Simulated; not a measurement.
# Co2O4Cs2, PBE: a self-consistent calculation at fixed positions

Program: an electronic-structure code (development build), plane waves with its own PAW datasets. The cell is a known structure type with other elements put in, at an estimated volume. It was generated, and needn't be a real material.

## Input

Lengths are in Å, energies in eV and positions fractional. Keys for the starting density, mixing and convergence are left out.

```yaml
crystal:
  lattice:
    - [5.23227386, 0.0, 0.0]
    - [2.61613693, -6.10933193, 0.0]
    - [0.0, 0.0, -5.44276763]
  atoms:
    - { symbol: Co, position: [0.0, 0.0, 0.75], spin: 3, spin_axis: [1.0, 0.0, 0.0] }
    - { symbol: Co, position: [0.0, 0.0, 0.25], spin: 3, spin_axis: [-0.5, 0.86602, 0.0] }
    - { symbol: O, position: [0.103, 0.794, 0.0] }
    - { symbol: O, position: [0.897, 0.206, 0.5] }
    - { symbol: O, position: [0.897, 0.206, 0.0] }
    - { symbol: O, position: [0.103, 0.794, 0.5] }
    - { symbol: Cs, position: [0.319, 0.362, 0.75] }
    - { symbol: Cs, position: [0.681, 0.638, 0.25] }
kpoints:
  mp_grid: { grid: [4, 3, 4], shift: [0.0, 0.0, 0.5] }
magnetization:
  noncollinear: true
  spin_orbit: false
scf:
  occupations: { method: fermi_dirac, width: 0.0237 }
hamiltonian:
  pseudopotentials: { kind: paw }
  xc: pbe
basis:
  ecutwfc: 420
```

## Result

- Free energy: -23863.3805 eV per cell, -2982.9226 eV per atom (its zero depends on the PAW datasets)
- Energy extrapolated to zero smearing: -23863.3802 eV per cell
- Valence electrons: 76
- k-points at the start of the run: 14
- Spin: spinor wavefunctions
- Total spin moment of the cell: about (0.0, 0.0, 0.0) μB

Electrons near each atom are the smooth valence density's integral over a sphere (radii in Å: Co 1.39, O 0.95, Cs 1.40). The spheres may overlap, only waves up to 11 Å⁻¹ are summed, and the values aren't ionic charges. The spin moments are the program's own, under a smooth weight round each atom that overlaps its neighbours', so an atom can show some of a neighbour's spin and they needn't add up to the total.

| Atom | Electrons | Spin moment (x, y, z), μB |
|---|---|---|
| Co 1 | 17.62 | 1.26, -0.73, 0.00 |
| Co 2 | 17.62 | -1.26, 0.73, 0.00 |
| O 3 | 5.62 | 0.00, 0.00, 0.00 |
| O 4 | 5.62 | 0.00, 0.00, 0.00 |
| O 5 | 5.62 | 0.00, 0.00, 0.00 |
| O 6 | 5.62 | 0.00, 0.00, 0.00 |
| Cs 7 | 6.71 | 0.00, 0.00, 0.00 |
| Cs 8 | 6.71 | 0.00, 0.00, 0.00 |

Long-wave Fourier components of the smooth valence density, as the integral over the cell of the density times exp(-iG·r), in electrons:

| h k l | d, Å | Re | Im |
|---|---|---|---|
| 0 1 0 | 6.109 | 28.6 | 0.00 |
| 1 0 0 | 4.810 | 42.2 | 0.00 |
| 1 1 0 | 4.810 | 42.2 | 0.00 |
| 0 1 1 | 4.064 | 7.37 | 0.00 |
| 0 1 -1 | 4.064 | -7.37 | 0.00 |
| 1 0 1 | 3.604 | 7.51 | 0.00 |
| 1 0 -1 | 3.604 | -7.51 | 0.00 |
| 1 1 1 | 3.604 | -7.51 | 0.00 |
| 1 1 -1 | 3.604 | 7.51 | 0.00 |
| 1 2 0 | 3.214 | 25.3 | 0.00 |
| 1 -1 0 | 3.214 | 25.3 | 0.00 |
| 0 2 0 | 3.055 | 8.48 | 0.00 |
| 1 2 1 | 2.768 | 1.33 | 0.00 |
| 1 2 -1 | 2.768 | -1.33 | 0.00 |

This state isn't known to be the ground state.
